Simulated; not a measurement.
# Br3Nb6, r2SCAN: a self-consistent calculation at fixed positions

Program: an electronic-structure code (development build), plane waves with its own PAW datasets. The cell is a known structure type with other elements put in, at an estimated volume. It was generated, and needn't be a real material.

## Input

Lengths are in Å, energies in eV and positions fractional. Keys for the starting density, mixing and convergence are left out.

```yaml
crystal:
  lattice:
    - [5.363032, 0.0, 0.0]
    - [-2.681516, 4.644527, 0.0]
    - [0.0, 0.0, 7.470495]
  atoms:
    - { symbol: Br, position: [0.5, 0.5, 0.1667] }
    - { symbol: Br, position: [0.0, 0.5, 0.83337] }
    - { symbol: Br, position: [0.5, 0.0, 0.50003] }
    - { symbol: Nb, position: [0.8382, 0.1618, 0.1667] }
    - { symbol: Nb, position: [0.6764, 0.8382, 0.83337] }
    - { symbol: Nb, position: [0.8382, 0.6764, 0.50003] }
    - { symbol: Nb, position: [0.1618, 0.8382, 0.1667] }
    - { symbol: Nb, position: [0.3236, 0.1618, 0.83337] }
    - { symbol: Nb, position: [0.1618, 0.3236, 0.50003] }
kpoints:
  mp_grid: { grid: [4, 4, 3], shift: [0.0, 0.0, 0.0] }
magnetization:
  spin_polarized: false
scf:
  occupations: { method: fermi_dirac, width: 0.0996 }
  lower_state_search: "off"
hamiltonian:
  pseudopotentials: { kind: paw }
  xc: r2scan
basis:
  ecutwfc: 500
```

## Result

- Free energy: -35754.6517 eV per cell, -3972.7391 eV per atom (its zero depends on the PAW datasets)
- Energy extrapolated to zero smearing: -35754.5288 eV per cell
- Valence electrons: 99
- k-points at the start of the run: 8
- Spin: not polarised

Electrons near each atom are the smooth valence density's integral over a sphere (radii in Å: Br 1.40, Nb 1.40). The spheres may overlap, only waves up to 11 Å⁻¹ are summed, and the values aren't ionic charges.

| Atom | Electrons |
|---|---|
| Br 1 | 6.18 |
| Br 2 | 6.18 |
| Br 3 | 6.18 |
| Nb 4 | 11.19 |
| Nb 5 | 11.19 |
| Nb 6 | 11.19 |
| Nb 7 | 11.19 |
| Nb 8 | 11.19 |
| Nb 9 | 11.19 |

Long-wave Fourier components of the smooth valence density, as its integral over the cell times exp(-iG·r), in electrons:

| h k l | d, Å | Re | Im |
|---|---|---|---|
| 0 1 0 | 4.644 | 7.18 | 0.00 |
| 1 0 0 | 4.644 | 7.18 | 0.00 |
| 1 -1 0 | 4.644 | 7.18 | 0.00 |
| 0 1 1 | 3.944 | 8.90 | 0.00 |
| 0 1 -1 | 3.944 | 8.90 | 0.00 |
| 1 0 1 | 3.944 | -4.46 | -7.71 |
| 1 0 -1 | 3.944 | -4.46 | 7.71 |
| 1 -1 1 | 3.944 | -4.45 | 7.71 |
| 1 -1 -1 | 3.944 | -4.45 | -7.71 |
| 0 1 2 | 2.911 | -7.22 | 0.00 |
| 0 1 -2 | 2.911 | -7.22 | 0.00 |
| 1 0 2 | 2.911 | 3.61 | -6.25 |
| 1 0 -2 | 2.911 | 3.61 | 6.25 |
| 1 -1 2 | 2.911 | 3.61 | 6.25 |

This state isn't known to be the ground state.
